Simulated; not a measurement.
# Cu2F4, PBE0: a self-consistent calculation at fixed positions

Program: an electronic-structure code (development build), plane waves with its own PAW datasets. The cell matches entry 1533167 of the Crystallography Open Database, at 0.982 times its volume per atom.

## Input

Lengths are in Å, energies in eV and positions fractional. Keys for the starting density, mixing and convergence are left out.

```yaml
crystal:
  lattice:
    - [3.289057, 0.0, 0.0]
    - [0.0, 4.541463, 0.0]
    - [0.535304, 0.0, 4.563152]
  atoms:
    - { symbol: Cu, position: [0.0, 0.0, 0.0], spin: 1.0 }
    - { symbol: Cu, position: [0.5, 0.5, 0.5], spin: -1.0 }
    - { symbol: F, position: [0.9607, 0.2968, 0.2951], spin: 0.0 }
    - { symbol: F, position: [0.5393, 0.7968, 0.2049], spin: 0.0 }
    - { symbol: F, position: [0.0393, 0.7032, 0.7049], spin: 0.0 }
    - { symbol: F, position: [0.4607, 0.2032, 0.7951], spin: 0.0 }
kpoints:
  mp_grid: { grid: [6, 4, 4], shift: [0, 0, 0] }
magnetization:
  spin_polarized: true
scf:
  occupations: { method: fermi_dirac }
hamiltonian:
  pseudopotentials: { kind: paw }
  xc: pbe0
basis:
  ecutwfc: 420
```

## Result

- Free energy: -16481.1225 eV per cell, -2746.8537 eV per atom (its zero depends on the PAW datasets)
- Energy extrapolated to zero smearing: -16481.1225 eV per cell
- Valence electrons: 66
- k-points at the start of the run: 52
- Spin: collinear
- Total spin moment of the cell: about 0.0 μB

Electrons near each atom are the smooth valence density's integral over a sphere (radii in Å: Cu 1.40, F 0.96). The spheres may overlap, only waves up to 11 Å⁻¹ are summed, and the values aren't ionic charges. The spin moments are the program's own, from other spheres that don't overlap.

| Atom | Electrons | Spin moment, μB |
|---|---|---|
| Cu 1 | 18.84 | 0.82 |
| Cu 2 | 18.84 | -0.82 |
| F 3 | 6.78 | 0.00 |
| F 4 | 6.78 | 0.00 |
| F 5 | 6.78 | 0.00 |
| F 6 | 6.78 | 0.00 |

Long-wave Fourier components of the smooth valence density, as its integral over the cell times exp(-iG·r), in electrons:

| h k l | d, Å | Re | Im |
|---|---|---|---|
| 0 1 1 | 3.219 | 31.3 | 0.00 |
| 0 1 -1 | 3.219 | 31.3 | 0.00 |
| 1 0 1 | 2.816 | 27.1 | 0.00 |
| 1 1 0 | 2.652 | 21.4 | 0.00 |
| 1 -1 0 | 2.652 | 21.4 | 0.00 |
| 1 0 -1 | 2.521 | 16.5 | 0.00 |
| 1 1 1 | 2.393 | -18.1 | 0.00 |
| 1 -1 1 | 2.393 | 18.1 | 0.00 |
| 0 0 2 | 2.282 | 9.65 | 0.00 |
| 0 2 0 | 2.271 | 9.86 | 0.00 |
| 1 1 -1 | 2.204 | 14.6 | 0.00 |
| 1 -1 -1 | 2.204 | -14.6 | 0.00 |
| 0 1 2 | 2.039 | 8.50 | 0.00 |
| 0 1 -2 | 2.039 | -8.50 | 0.00 |

This state isn't known to be the ground state.
